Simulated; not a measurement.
# Co2Cr4Sc2Fe4, PBE: a self-consistent calculation at fixed positions

Program: an electronic-structure code (development build), plane waves with its own PAW datasets. The cell is a stack of two films. It was generated, and needn't be a real material.

## Input

Lengths are in Å, energies in eV and positions fractional. Keys for the starting density, mixing and convergence are left out.

```yaml
crystal:
  lattice:
    - [5.231689, 0.229858, -0.017839]
    - [-2.416781, 4.54707, 0.061354]
    - [-0.032324, 0.109713, 9.96129]
  atoms:
    - { symbol: Co, position: [0.048123, 0.040311, 0.129521] }
    - { symbol: Co, position: [0.660077, 0.336188, 0.259153] }
    - { symbol: Cr, position: [0.732383, 0.83531, 0.454753] }
    - { symbol: Cr, position: [0.226307, 0.872875, 0.460353] }
    - { symbol: Cr, position: [0.360336, 0.638565, 0.162378] }
    - { symbol: Cr, position: [0.228823, 0.33361, 0.47256] }
    - { symbol: Sc, position: [0.930717, 0.407602, 0.660834] }
    - { symbol: Sc, position: [0.564765, 0.710764, 0.756014] }
    - { symbol: Fe, position: [0.582821, 0.240142, 0.877588] }
    - { symbol: Fe, position: [0.304309, 0.053236, 0.705975] }
    - { symbol: Fe, position: [0.075746, 0.777147, 0.86084] }
    - { symbol: Fe, position: [0.044682, 0.213754, 0.864437] }
kpoints:
  mp_grid: { grid: [4, 4, 2], shift: [0.0, 0.0, 0.0] }
magnetization:
  spin_polarized: false
scf:
  occupations: { method: fermi_dirac }
  lower_state_search: "off"
hamiltonian:
  pseudopotentials: { kind: paw }
  xc: pbe
basis:
  ecutwfc: 420
```

## Result

- Free energy: -45939.0757 eV per cell, -3828.2563 eV per atom (its zero depends on the PAW datasets)
- Energy extrapolated to zero smearing: -45938.4990 eV per cell
- Valence electrons: 176
- k-points at the start of the run: 20
- Spin: not polarised

Electrons near each atom are the smooth valence density's integral over a sphere (radii in Å: Co 1.39, Cr 1.40, Sc 1.40, Fe 1.40). The spheres may overlap, only waves up to 11 Å⁻¹ are summed, and the values aren't ionic charges.

| Atom | Electrons |
|---|---|
| Co 1 | 15.88 |
| Co 2 | 15.85 |
| Cr 3 | 12.94 |
| Cr 4 | 13.19 |
| Cr 5 | 12.56 |
| Cr 6 | 13.14 |
| Sc 7 | 9.73 |
| Sc 8 | 9.53 |
| Fe 9 | 15.59 |
| Fe 10 | 16.07 |
| Fe 11 | 15.86 |
| Fe 12 | 15.68 |

Long-wave Fourier components of the smooth valence density, as its integral over the cell times exp(-iG·r), in electrons:

| h k l | d, Å | Re | Im |
|---|---|---|---|
| 0 0 1 | 9.959 | 0.16 | 19.0 |
| 0 0 2 | 4.980 | -17.8 | 19.3 |
| 1 0 0 | 4.728 | 9.73 | -21.7 |
| 0 1 0 | 4.648 | 17.6 | -13.9 |
| 1 -1 0 | 4.390 | 9.13 | -16.1 |
| 1 0 1 | 4.278 | 18.3 | 11.9 |
| 1 0 -1 | 4.264 | -0.06 | -5.64 |
| 0 1 1 | 4.249 | 7.27 | -0.75 |
| 0 1 -1 | 4.176 | -1.64 | -20.5 |
| 1 -1 -1 | 4.043 | -11.5 | 6.14 |
| 1 -1 1 | 3.991 | 10.2 | -13.5 |
| 0 1 2 | 3.437 | 14.3 | 12.1 |
| 1 0 2 | 3.436 | 3.96 | -9.41 |
| 1 0 -2 | 3.421 | 24.5 | -10.3 |

This state isn't known to be the ground state.
